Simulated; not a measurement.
# LaO2, a composed functional: a self-consistent calculation at fixed positions

Program: an electronic-structure code (development build), plane waves with its own PAW datasets. The cell is a known structure type with other elements put in, then strained and with its atoms displaced. It was generated, and needn't be a real material.

## Input

Lengths are in Å, energies in eV and positions fractional. Keys for the starting density, mixing and convergence are left out.

```yaml
crystal:
  lattice:
    - [3.78927, -0.022627, 0.011279]
    - [-1.914231, 3.223858, -0.004172]
    - [0.011279, 0.001695, 3.799034]
  atoms:
    - { symbol: La, position: [0.00267, 0.986162, 0.953415] }
    - { symbol: O, position: [0.237513, 0.545265, 0.465966] }
    - { symbol: O, position: [0.689672, 0.313273, 0.52085] }
kpoints:
  mp_grid: { grid: [6, 6, 5], shift: [0.5, 0.5, 0.5] }
magnetization:
  spin_polarized: false
scf:
  occupations: { method: gaussian, width: 0.0405 }
  lower_state_search: "off"
hamiltonian:
  pseudopotentials: { kind: paw }
  xc: { exchange: slater, correlation: lyp }
basis:
  ecutwfc: 420
```

## Result

- Free energy: -7101.9023 eV per cell, -2367.3008 eV per atom (its zero depends on the PAW datasets)
- Energy extrapolated to zero smearing: -7101.9009 eV per cell
- Valence electrons: 23
- k-points at the start of the run: 90
- Spin: not polarised

Electrons near each atom are the smooth valence density's integral over a sphere (radii in Å: La 1.40, O 0.95). The spheres may overlap, only waves up to 11 Å⁻¹ are summed, and the values aren't ionic charges.

| Atom | Electrons |
|---|---|
| La 1 | 8.11 |
| O 2 | 5.42 |
| O 3 | 5.43 |

Long-wave Fourier components of the smooth valence density, as its integral over the cell times exp(-iG·r), in electrons:

| h k l | d, Å | Re | Im |
|---|---|---|---|
| 0 0 1 | 3.799 | -4.57 | 1.21 |
| 1 -1 0 | 3.281 | -0.36 | 0.61 |
| 1 0 0 | 3.247 | 3.10 | -0.42 |
| 0 1 0 | 3.212 | -1.73 | -2.57 |
| 1 -1 1 | 2.489 | 7.77 | -0.38 |
| 1 -1 -1 | 2.477 | 5.37 | -1.80 |
| 1 0 1 | 2.475 | 2.51 | 0.71 |
| 1 0 -1 | 2.461 | 5.01 | -0.36 |
| 0 1 1 | 2.454 | 8.03 | 3.92 |
| 0 1 -1 | 2.452 | 6.81 | 1.27 |
| 0 0 2 | 1.899 | 5.83 | 1.02 |
| 2 -1 0 | 1.895 | 6.22 | -0.07 |
| 1 -2 0 | 1.874 | 4.96 | -3.25 |
| 1 1 0 | 1.855 | 4.19 | 2.62 |

This state isn't known to be the ground state.
